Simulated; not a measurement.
# Ba2Zn2SClO2, r2SCAN: a self-consistent calculation at fixed positions

Program: an electronic-structure code (development build), plane waves with its own PAW datasets. The cell is a crystal's, with a point defect. It was generated, and needn't be a real material.

## Input

Lengths are in Å, energies in eV and positions fractional. Keys for the starting density, mixing and convergence are left out.

```yaml
crystal:
  lattice:
    - [4.057348, 0.102956, 0.199963]
    - [1.861658, -6.354204, 0.061022]
    - [-0.30876, -0.037083, -5.953196]
  atoms:
    - { symbol: Ba, position: [0.443672, 0.188897, 0.7918] }
    - { symbol: Ba, position: [0.629643, 0.804826, 0.256756] }
    - { symbol: Zn, position: [0.119335, 0.770012, 0.718178] }
    - { symbol: Zn, position: [0.925789, 0.210596, 0.246959] }
    - { symbol: S, position: [0.675932, 0.625339, 0.757968] }
    - { symbol: Cl, position: [0.328486, 0.361232, 0.272322] }
    - { symbol: O, position: [0.024949, 0.986001, 0.013713] }
    - { symbol: O, position: [0.027098, 0.019588, 0.486025] }
kpoints:
  mp_grid: { grid: [5, 3, 3], shift: [0.0, 0.0, 0.5] }
magnetization:
  spin_polarized: false
scf:
  occupations: { method: fermi_dirac }
  lower_state_search: "off"
hamiltonian:
  pseudopotentials: { kind: paw }
  xc: r2scan
basis:
  ecutwfc: 500
```

## Result

- Free energy: -21715.4088 eV per cell, -2714.4261 eV per atom (its zero depends on the PAW datasets)
- Energy extrapolated to zero smearing: -21715.3749 eV per cell
- Valence electrons: 69
- k-points at the start of the run: 23
- Spin: not polarised

Electrons near each atom are the smooth valence density's integral over a sphere (radii in Å: Ba 1.40, Zn 1.40, S 1.32, Cl 1.28, O 0.95). The spheres may overlap, only waves up to 11 Å⁻¹ are summed, and the values aren't ionic charges.

| Atom | Electrons |
|---|---|
| Ba 1 | 7.39 |
| Ba 2 | 7.41 |
| Zn 3 | 11.55 |
| Zn 4 | 12.04 |
| S 5 | 5.48 |
| Cl 6 | 6.40 |
| O 7 | 5.67 |
| O 8 | 5.70 |

Long-wave Fourier components of the smooth valence density, as its integral over the cell times exp(-iG·r), in electrons:

| h k l | d, Å | Re | Im |
|---|---|---|---|
| 0 1 0 | 6.399 | 13.3 | -0.80 |
| 0 0 1 | 5.931 | -0.90 | -2.26 |
| 0 1 1 | 4.368 | -14.9 | -3.66 |
| 0 1 -1 | 4.332 | 16.1 | -0.17 |
| 1 0 0 | 3.908 | 13.6 | -2.57 |
| 1 1 0 | 3.796 | 12.9 | -0.65 |
| 1 0 -1 | 3.424 | -9.78 | 4.44 |
| 1 1 -1 | 3.340 | 8.93 | -1.60 |
| 0 2 0 | 3.200 | -13.2 | -1.68 |
| 1 0 1 | 3.123 | 5.96 | -1.24 |
| 1 1 1 | 3.071 | -11.3 | 1.40 |
| 1 -1 0 | 3.009 | 9.73 | -0.43 |
| 0 0 2 | 2.965 | -19.2 | -0.46 |
| 1 2 0 | 2.861 | 6.21 | -1.80 |

This state isn't known to be the ground state.
